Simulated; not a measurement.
# ScNi2Sn, PBE with spin-orbit coupling: a self-consistent calculation at fixed positions

Program: an electronic-structure code (development build), plane waves with its own PAW datasets. The cell is a known structure type with other elements put in, at an estimated volume. It was generated, and needn't be a real material.

## Input

Lengths are in Å, energies in eV and positions fractional. Keys for the starting density, mixing and convergence are left out.

```yaml
crystal:
  lattice:
    - [0.0, 3.139425, 3.139425]
    - [3.139425, 0.0, 3.139425]
    - [3.139425, 3.139425, 0.0]
  atoms:
    - { symbol: Sc, position: [0.0, 0.0, 0.0] }
    - { symbol: Ni, position: [0.25, 0.25, 0.25] }
    - { symbol: Ni, position: [0.75, 0.75, 0.75] }
    - { symbol: Sn, position: [0.5, 0.5, 0.5] }
kpoints:
  mp_grid: { grid: [5, 5, 5], shift: [0.0, 0.0, 0.0] }
magnetization:
  noncollinear: true
  spin_orbit: true
scf:
  occupations: { method: methfessel_paxton, width: 0.155 }
hamiltonian:
  pseudopotentials: { kind: paw_fr }
  xc: pbe
basis:
  ecutwfc: 420
```

## Result

- Free energy: -19844.4550 eV per cell, -4961.1138 eV per atom (its zero depends on the PAW datasets)
- Energy extrapolated to zero smearing: -19844.4537 eV per cell
- Valence electrons: 61
- k-points at the start of the run: 10
- Spin: spinor wavefunctions, with every site's spin moment under 0.01 μB

Electrons near each atom are the smooth valence density's integral over a sphere (radii in Å: Sc 1.40, Ni 1.38, Sn 1.40). The spheres may overlap, only waves up to 11 Å⁻¹ are summed, and the values aren't ionic charges.

| Atom | Electrons |
|---|---|
| Sc 1 | 9.72 |
| Ni 2 | 17.76 |
| Ni 3 | 17.76 |
| Sn 4 | 12.45 |

Long-wave Fourier components of the smooth valence density, as its integral over the cell times exp(-iG·r), in electrons:

| h k l | d, Å | Re | Im |
|---|---|---|---|
| 0 1 0 | 3.625 | -2.12 | 0.00 |
| 1 0 0 | 3.625 | -2.12 | 0.00 |
| 0 0 1 | 3.625 | -2.12 | 0.00 |
| 1 1 1 | 3.625 | -2.12 | 0.00 |
| 0 1 1 | 3.139 | -12.8 | 0.00 |
| 1 0 1 | 3.139 | -12.8 | 0.00 |
| 1 1 0 | 3.139 | -12.8 | 0.00 |
| 1 -1 0 | 2.220 | 33.3 | 0.00 |
| 0 1 -1 | 2.220 | 33.3 | 0.00 |
| 1 0 -1 | 2.220 | 33.3 | 0.00 |
| 1 2 1 | 2.220 | 33.3 | 0.00 |
| 2 1 1 | 2.220 | 33.3 | 0.00 |
| 1 1 2 | 2.220 | 33.3 | 0.00 |
| 0 2 1 | 1.893 | -1.06 | 0.00 |

This state isn't known to be the ground state.
